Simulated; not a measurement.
# Ca2S2O8, PBE: a self-consistent calculation at fixed positions

Program: an electronic-structure code (development build), plane waves with its own PAW datasets. The cell matches entry 9017810 of the Crystallography Open Database, at 0.996 times its volume per atom.

## Input

Lengths are in Å, energies in eV and positions fractional. Keys for the starting density, mixing and convergence are left out.

```yaml
crystal:
  lattice:
    - [-6.99205698, 0.0, 0.0]
    - [0.0, -3.49204842, 3.11676285]
    - [0.0, 3.49204842, 3.11676285]
  atoms:
    - { symbol: Ca, position: [0.25, 0.34637, 0.34637] }
    - { symbol: Ca, position: [0.75, 0.65363, 0.65363] }
    - { symbol: S, position: [0.75, 0.1554, 0.1554] }
    - { symbol: S, position: [0.25, 0.8446, 0.8446] }
    - { symbol: O, position: [0.75, 0.8431, 0.1897] }
    - { symbol: O, position: [0.75, 0.1897, 0.8431] }
    - { symbol: O, position: [0.25, 0.1569, 0.8103] }
    - { symbol: O, position: [0.25, 0.8103, 0.1569] }
    - { symbol: O, position: [0.9203, 0.2967, 0.2967] }
    - { symbol: O, position: [0.5797, 0.2967, 0.2967] }
    - { symbol: O, position: [0.4203, 0.7033, 0.7033] }
    - { symbol: O, position: [0.0797, 0.7033, 0.7033] }
kpoints:
  mp_grid: { grid: [3, 4, 4], shift: [0.5, 0.5, 0.5] }
magnetization:
  spin_polarized: false
scf:
  occupations: { method: fermi_dirac }
hamiltonian:
  pseudopotentials: { kind: paw }
  xc: pbe
basis:
  ecutwfc: 420
```

## Result

- Free energy: -9983.7100 eV per cell, -831.9758 eV per atom (its zero depends on the PAW datasets)
- Energy extrapolated to zero smearing: -9983.7100 eV per cell
- Valence electrons: 80
- k-points at the start of the run: 12
- Spin: not polarised

Electrons near each atom are the smooth valence density's integral over a sphere (radii in Å: Ca 1.40, S 1.32, O 0.95). The spheres may overlap, only waves up to 11 Å⁻¹ are summed, and the values aren't ionic charges.

| Atom | Electrons |
|---|---|
| Ca 1 | 8.46 |
| Ca 2 | 8.46 |
| S 3 | 10.08 |
| S 4 | 10.08 |
| O 5 | 5.94 |
| O 6 | 5.94 |
| O 7 | 5.94 |
| O 8 | 5.94 |
| O 9 | 5.97 |
| O 10 | 5.97 |
| O 11 | 5.97 |
| O 12 | 5.97 |

Long-wave Fourier components of the smooth valence density, as its integral over the cell times exp(-iG·r), in electrons:

| h k l | d, Å | Re | Im |
|---|---|---|---|
| 0 0 1 | 4.651 | -0.45 | 0.00 |
| 0 1 0 | 4.651 | -0.45 | 0.00 |
| 1 0 1 | 3.872 | 4.60 | 0.00 |
| 1 0 -1 | 3.872 | -4.60 | 0.00 |
| 1 1 0 | 3.872 | 4.60 | 0.00 |
| 1 -1 0 | 3.872 | -4.60 | 0.00 |
| 2 0 0 | 3.496 | -27.1 | 0.00 |
| 0 1 -1 | 3.492 | 26.5 | 0.00 |
| 0 1 1 | 3.117 | -3.12 | 0.00 |
| 1 1 1 | 2.847 | 12.7 | 0.00 |
| 1 -1 -1 | 2.847 | -12.7 | 0.00 |
| 2 0 1 | 2.795 | -6.74 | 0.00 |
| 2 0 -1 | 2.795 | -6.74 | 0.00 |
| 2 1 0 | 2.795 | -6.74 | 0.00 |

This state isn't known to be the ground state.
